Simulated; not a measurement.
# Cl12Sb2Na2, r2SCAN: a self-consistent calculation at fixed positions

Program: an electronic-structure code (development build), plane waves with its own PAW datasets. The cell is strained, with displaced atoms. It was generated, and needn't be a real material.

## Input

Lengths are in Å, energies in eV and positions fractional. Keys for the starting density, mixing and convergence are left out.

```yaml
crystal:
  lattice:
    - [6.236126, 0.025987, 0.040459]
    - [0.025987, 5.896179, -0.004768]
    - [0.067825, -0.007994, 10.757726]
  atoms:
    - { symbol: Cl, position: [0.209321, 0.350996, 0.155854] }
    - { symbol: Cl, position: [0.646265, 0.21976, 0.64947] }
    - { symbol: Cl, position: [0.783176, 0.639595, 0.157735] }
    - { symbol: Cl, position: [0.33319, 0.775183, 0.657782] }
    - { symbol: Cl, position: [0.779829, 0.653504, 0.844718] }
    - { symbol: Cl, position: [0.352321, 0.775023, 0.347289] }
    - { symbol: Cl, position: [0.205573, 0.356509, 0.850635] }
    - { symbol: Cl, position: [0.636643, 0.225869, 0.346172] }
    - { symbol: Sb, position: [0.994283, 0.503958, 0.992127] }
    - { symbol: Sb, position: [0.503582, 0.991435, 0.503371] }
    - { symbol: Na, position: [0.994076, 0.997692, 0.248697] }
    - { symbol: Na, position: [0.997126, 0.985146, 0.753682] }
    - { symbol: Cl, position: [0.783377, 0.193997, 0.006589] }
    - { symbol: Cl, position: [0.80032, 0.783933, 0.501108] }
    - { symbol: Cl, position: [0.210826, 0.814478, 0.999557] }
    - { symbol: Cl, position: [0.196789, 0.2135, 0.500278] }
kpoints:
  mp_grid: { grid: [3, 3, 2], shift: [0.5, 0.5, 0.5] }
magnetization:
  spin_polarized: false
scf:
  occupations: { method: fermi_dirac }
  lower_state_search: "off"
hamiltonian:
  pseudopotentials: { kind: paw }
  xc: r2scan
basis:
  ecutwfc: 500
```

## Result

- Free energy: -28995.1281 eV per cell, -1812.1955 eV per atom (its zero depends on the PAW datasets)
- Energy extrapolated to zero smearing: -28995.1281 eV per cell
- Valence electrons: 132
- k-points at the start of the run: 9
- Spin: not polarised

Electrons near each atom are the smooth valence density's integral over a sphere (radii in Å: Cl 1.28, Sb 1.40, Na 1.40). The spheres may overlap, only waves up to 11 Å⁻¹ are summed, and the values aren't ionic charges.

| Atom | Electrons |
|---|---|
| Cl 1 | 6.27 |
| Cl 2 | 6.32 |
| Cl 3 | 6.29 |
| Cl 4 | 6.29 |
| Cl 5 | 6.34 |
| Cl 6 | 6.29 |
| Cl 7 | 6.38 |
| Cl 8 | 6.29 |
| Sb 9 | 13.63 |
| Sb 10 | 13.56 |
| Na 11 | 8.24 |
| Na 12 | 8.27 |
| Cl 13 | 6.32 |
| Cl 14 | 6.34 |
| Cl 15 | 6.30 |
| Cl 16 | 6.29 |

Long-wave Fourier components of the smooth valence density, as its integral over the cell times exp(-iG·r), in electrons:

| h k l | d, Å | Re | Im |
|---|---|---|---|
| 0 0 1 | 10.757 | 0.09 | 0.51 |
| 1 0 0 | 6.236 | 14.0 | 0.71 |
| 0 1 0 | 5.896 | 12.5 | 1.71 |
| 1 0 1 | 5.425 | 34.5 | 1.26 |
| 0 0 2 | 5.378 | 14.9 | 0.57 |
| 1 0 -1 | 5.365 | 33.3 | -0.67 |
| 0 1 -1 | 5.174 | -29.9 | -0.48 |
| 0 1 1 | 5.167 | -33.1 | -0.31 |
| 1 1 0 | 4.303 | -9.90 | 0.70 |
| 1 -1 0 | 4.266 | -10.2 | -0.85 |
| 1 0 2 | 4.099 | -6.69 | 1.28 |
| 1 0 -2 | 4.047 | -7.62 | -0.69 |
| 1 1 1 | 4.005 | -0.48 | -1.00 |
| 1 1 -1 | 3.984 | 1.17 | 0.01 |

This state isn't known to be the ground state.
